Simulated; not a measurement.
# Cl, r2SCAN: a self-consistent calculation at fixed positions

Program: an electronic-structure code (development build), plane waves with its own PAW datasets. The system is an isolated atom, molecule or cluster in a periodic box.

## Input

Lengths are in Å, energies in eV and positions fractional. Keys for the starting density, mixing and convergence are left out.

```yaml
crystal:
  lattice:
    - [10.333096, 0.0, 0.0]
    - [0.0, 9.05429, 0.0]
    - [0.0, 0.0, 9.442068]
  atoms:
    - { symbol: Cl, position: [0.08638, 0.505552, 0.622086] }
kpoints:
  mp_grid: { grid: [1, 1, 1], shift: [0.0, 0.0, 0.0] }
magnetization:
  spin_polarized: false
scf:
  occupations: { method: fermi_dirac }
  lower_state_search: "off"
hamiltonian:
  pseudopotentials: { kind: paw }
  xc: r2scan
basis:
  ecutwfc: 500
```

## Result

- Free energy: -1081.8344 eV per cell, -1081.8344 eV per atom (its zero depends on the PAW datasets)
- Energy extrapolated to zero smearing: -1081.6993 eV per cell
- Valence electrons: 7
- k-points at the start of the run: 1
- Spin: not polarised

Electrons near each atom are the smooth valence density's integral over a sphere (radii in Å: Cl 1.28). The spheres may overlap, only waves up to 11 Å⁻¹ are summed, and the values aren't ionic charges.

| Atom | Electrons |
|---|---|
| Cl 1 | 5.82 |

Long-wave Fourier components of the smooth valence density, as its integral over the cell times exp(-iG·r), in electrons:

| h k l | d, Å | Re | Im |
|---|---|---|---|
| 1 0 0 | 10.333 | 5.62 | -3.39 |
| 0 0 1 | 9.442 | -4.67 | 4.50 |
| 0 1 0 | 9.054 | -6.44 | 0.23 |
| 1 0 1 | 6.970 | -1.57 | 5.89 |
| 1 0 -1 | 6.970 | -5.94 | -1.36 |
| 1 1 0 | 6.810 | -5.07 | 3.31 |
| 1 -1 0 | 6.810 | -5.29 | 2.94 |
| 0 1 1 | 6.535 | 4.16 | -4.30 |
| 0 1 -1 | 6.535 | 4.45 | 4.00 |
| 1 1 1 | 5.523 | 1.26 | -5.48 |
| 1 1 -1 | 5.523 | 5.52 | 1.06 |
| 1 -1 1 | 5.523 | 1.64 | -5.37 |
| 1 -1 -1 | 5.523 | 5.43 | 1.44 |
| 2 0 0 | 5.167 | 2.54 | -4.82 |

This state isn't known to be the ground state.
